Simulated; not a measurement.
# Se4Gd2Ag2, a composed functional +U: a self-consistent calculation at fixed positions

Program: an electronic-structure code (development build), plane waves with its own PAW datasets. The cell matches entry 1509364 of the Crystallography Open Database, at 1.030 times its volume per atom.

## Input

Lengths are in Å, energies in eV and positions fractional. Keys for the starting density, mixing and convergence are left out.

```yaml
crystal:
  lattice:
    - [-4.04525655, 4.04525655, 6.28757104]
    - [4.04525655, -4.04525655, 6.28757104]
    - [4.04525655, 4.04525655, -6.28757104]
  atoms:
    - { symbol: Se, position: [0.77, 0.77, 0.0] }
    - { symbol: Se, position: [0.52, 0.02, 0.5] }
    - { symbol: Gd, position: [0.0, 0.0, 0.0], spin: 7.0 }
    - { symbol: Gd, position: [0.75, 0.25, 0.5], spin: -7.0 }
    - { symbol: Ag, position: [0.54, 0.54, 0.0] }
    - { symbol: Ag, position: [0.29, 0.79, 0.5] }
    - { symbol: Se, position: [0.23, 0.23, 0.0] }
    - { symbol: Se, position: [0.98, 0.48, 0.5] }
kpoints:
  mp_grid: { grid: [3, 3, 3], shift: [0.5, 0.5, 0.5] }
magnetization:
  spin_polarized: true
scf:
  occupations: { method: cold, width: 0.0302 }
  lower_state_search: "off"
hamiltonian:
  pseudopotentials: { kind: paw }
  xc:
    exchange: { pbe: { weight: 1.0, kappa: 0.678, mu: 0.122 } }
    correlation: { lda: 1.0 }
  hubbard:
    projectors: all-electron-ortho-atomic
    sites: [{ species: Gd, l: f, u_eff: 2.18 }]
basis:
  ecutwfc: 420
```

## Result

- Free energy: -55520.1882 eV per cell, -6940.0235 eV per atom (its zero depends on the PAW datasets)
- Energy extrapolated to zero smearing: -55520.1882 eV per cell
- Valence electrons: 138
- k-points at the start of the run: 14 (the crystal's symmetry wasn't imposed)
- Spin: collinear
- Total spin moment of the cell: about 0.0 μB

Electrons near each atom are the smooth valence density's integral over a sphere (radii in Å: Se 1.40, Gd 1.40, Ag 1.40). The spheres may overlap, only waves up to 11 Å⁻¹ are summed, and the values aren't ionic charges. The spin moments are the program's own, from other spheres that don't overlap.

| Atom | Electrons | Spin moment, μB |
|---|---|---|
| Se 1 | 14.84 | 0.01 |
| Se 2 | 14.84 | -0.01 |
| Gd 3 | 15.44 | 6.88 |
| Gd 4 | 15.44 | -6.88 |
| Ag 5 | 17.69 | 0.00 |
| Ag 6 | 17.69 | 0.00 |
| Se 7 | 14.81 | 0.01 |
| Se 8 | 14.81 | -0.01 |

Long-wave Fourier components of the smooth valence density, as its integral over the cell times exp(-iG·r), in electrons:

| h k l | d, Å | Re | Im |
|---|---|---|---|
| 0 1 0 | 6.804 | 6.63 | 1.89 |
| 0 1 -1 | 6.804 | -1.89 | 6.63 |
| 1 0 0 | 6.804 | -1.89 | 6.63 |
| 1 0 -1 | 6.804 | 6.63 | 1.89 |
| 0 2 -1 | 4.231 | 1.69 | -14.7 |
| 1 1 0 | 4.231 | 1.69 | -14.7 |
| 1 1 -2 | 4.231 | 1.69 | -14.7 |
| 2 0 -1 | 4.231 | 1.69 | -14.7 |
| 1 -1 1 | 4.045 | 107 | 0.00 |
| 1 -1 -1 | 4.045 | 107 | 0.00 |
| 1 2 -2 | 3.722 | 2.03 | 17.6 |
| 1 2 -1 | 3.722 | -17.6 | 2.03 |
| 2 1 -2 | 3.722 | -17.6 | 2.03 |
| 2 1 -1 | 3.722 | 2.03 | 17.6 |

This state isn't known to be the ground state.
